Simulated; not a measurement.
# Se4WGd, r2SCAN: a self-consistent calculation at fixed positions

Program: an electronic-structure code (development build), plane waves with its own PAW datasets. The cell is a known structure type with other elements put in, then strained and with its atoms displaced. It was generated, and needn't be a real material.

## Input

Lengths are in Å, energies in eV and positions fractional. Keys for the starting density, mixing and convergence are left out.

```yaml
crystal:
  lattice:
    - [6.464448, -0.025451, -0.035585]
    - [-0.015308, 3.8219, -0.0048]
    - [-0.036169, -0.008111, 6.444033]
  atoms:
    - { symbol: Se, position: [0.258162, 0.001553, 0.323307] }
    - { symbol: Se, position: [0.754464, 0.004593, 0.661341] }
    - { symbol: W, position: [0.995752, 0.011618, 0.994485], spin: 1.0 }
    - { symbol: Se, position: [0.254239, 0.525338, 0.826178] }
    - { symbol: Se, position: [0.747608, 0.496563, 0.181397] }
    - { symbol: Gd, position: [0.017819, 0.504199, 0.49956], spin: 7.0 }
kpoints:
  mp_grid: { grid: [3, 5, 3], shift: [0.5, 0.0, 0.5] }
magnetization:
  spin_polarized: true
scf:
  occupations: { method: fermi_dirac }
hamiltonian:
  pseudopotentials: { kind: paw }
  xc: r2scan
basis:
  ecutwfc: 500
```

## Result

- Free energy: -41660.1711 eV per cell, -6943.3619 eV per atom (its zero depends on the PAW datasets)
- Energy extrapolated to zero smearing: -41660.1326 eV per cell
- Valence electrons: 96
- k-points at the start of the run: 23
- Spin: collinear
- Total spin moment of the cell: about 7.6 μB

Electrons near each atom are the smooth valence density's integral over a sphere (radii in Å: Se 1.40, W 1.40, Gd 1.40). The spheres may overlap, only waves up to 11 Å⁻¹ are summed, and the values aren't ionic charges. The spin moments are the program's own, from other spheres that don't overlap.

| Atom | Electrons | Spin moment, μB |
|---|---|---|
| Se 1 | 15.12 | -0.09 |
| Se 2 | 15.08 | -0.09 |
| W 3 | 11.90 | 0.70 |
| Se 4 | 15.04 | -0.07 |
| Se 5 | 14.99 | -0.08 |
| Gd 6 | 15.94 | 6.92 |

Long-wave Fourier components of the smooth valence density, as its integral over the cell times exp(-iG·r), in electrons:

| h k l | d, Å | Re | Im |
|---|---|---|---|
| 1 0 0 | 6.464 | 26.3 | -1.41 |
| 0 0 1 | 6.444 | -5.08 | -0.63 |
| 1 0 -1 | 4.589 | -4.22 | -1.00 |
| 1 0 1 | 4.538 | -3.06 | 1.23 |
| 0 1 0 | 3.822 | -3.21 | 0.89 |
| 1 -1 0 | 3.301 | -5.34 | 1.65 |
| 0 1 -1 | 3.291 | -0.49 | -0.03 |
| 0 1 1 | 3.283 | -3.79 | 0.20 |
| 1 1 0 | 3.278 | -0.64 | 0.99 |
| 2 0 0 | 3.232 | -26.9 | 0.03 |
| 0 0 2 | 3.222 | -7.13 | 0.13 |
| 1 -1 -1 | 2.942 | 54.7 | -0.12 |
| 1 -1 1 | 2.934 | -21.3 | -1.19 |
| 1 1 -1 | 2.931 | 55.9 | -5.02 |

This state isn't known to be the ground state.
